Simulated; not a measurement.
# EuAg4In8, PBE: a self-consistent calculation at fixed positions

Program: an electronic-structure code (development build), plane waves with its own PAW datasets. The cell is strained, with displaced atoms. It was generated, and needn't be a real material.

## Input

Lengths are in Å, energies in eV and positions fractional. Keys for the starting density, mixing and convergence are left out.

```yaml
crystal:
  lattice:
    - [-0.068097, 0.082567, 5.594712]
    - [4.926969, -4.651297, 2.669029]
    - [4.916251, 4.572482, -2.785031]
  atoms:
    - { symbol: Eu, position: [0.995533, 0.974183, 0.998995] }
    - { symbol: Ag, position: [0.526184, 0.993412, 0.498508] }
    - { symbol: Ag, position: [0.48906, 0.511711, 0.009058] }
    - { symbol: Ag, position: [0.993029, 0.98505, 0.492668] }
    - { symbol: Ag, position: [0.988484, 0.501921, 0.98705] }
    - { symbol: In, position: [0.002006, 0.353918, 0.341001] }
    - { symbol: In, position: [0.332088, 0.668139, 0.345029] }
    - { symbol: In, position: [0.992335, 0.644105, 0.647209] }
    - { symbol: In, position: [0.678262, 0.337767, 0.667191] }
    - { symbol: In, position: [0.471453, 0.823066, 0.787712] }
    - { symbol: In, position: [0.267265, 0.204833, 0.787951] }
    - { symbol: In, position: [0.493359, 0.195945, 0.193489] }
    - { symbol: In, position: [0.697056, 0.766021, 0.209827] }
kpoints:
  mp_grid: { grid: [4, 3, 3], shift: [0.5, 0.5, 0.0] }
magnetization:
  spin_polarized: false
scf:
  occupations: { method: fermi_dirac }
  lower_state_search: "off"
hamiltonian:
  pseudopotentials: { kind: paw }
  xc: pbe
basis:
  ecutwfc: 420
```

## Result

- Free energy: -83903.6938 eV per cell, -6454.1303 eV per atom (its zero depends on the PAW datasets)
- Energy extrapolated to zero smearing: -83903.2477 eV per cell
- Valence electrons: 197
- k-points at the start of the run: 18
- Spin: not polarised

Electrons near each atom are the smooth valence density's integral over a sphere (radii in Å: Eu 1.40, Ag 1.40, In 1.40). The spheres may overlap, only waves up to 11 Å⁻¹ are summed, and the values aren't ionic charges.

| Atom | Electrons |
|---|---|
| Eu 1 | 14.82 |
| Ag 2 | 18.31 |
| Ag 3 | 18.30 |
| Ag 4 | 18.32 |
| Ag 5 | 18.28 |
| In 6 | 11.54 |
| In 7 | 11.59 |
| In 8 | 11.59 |
| In 9 | 11.54 |
| In 10 | 11.74 |
| In 11 | 11.71 |
| In 12 | 11.67 |
| In 13 | 11.74 |

Long-wave Fourier components of the smooth valence density, as its integral over the cell times exp(-iG·r), in electrons:

| h k l | d, Å | Re | Im |
|---|---|---|---|
| 0 1 0 | 6.814 | 2.20 | 6.25 |
| 0 0 1 | 6.707 | 1.79 | -0.03 |
| 0 1 1 | 4.920 | -31.8 | 0.77 |
| 1 0 -1 | 4.912 | -5.36 | -6.83 |
| 1 0 0 | 4.856 | -0.46 | 1.67 |
| 1 1 0 | 4.813 | -6.29 | -0.19 |
| 1 1 -1 | 4.731 | -3.23 | -0.80 |
| 0 1 -1 | 4.651 | -37.8 | -2.22 |
| 1 -1 -1 | 3.507 | 6.52 | 0.82 |
| 1 -1 0 | 3.436 | -0.06 | 0.49 |
| 1 0 -2 | 3.431 | 3.64 | -2.38 |
| 1 1 1 | 3.408 | 7.09 | -3.79 |
| 0 2 0 | 3.407 | 25.4 | 3.61 |
| 1 2 0 | 3.390 | 6.62 | 9.32 |

This state isn't known to be the ground state.
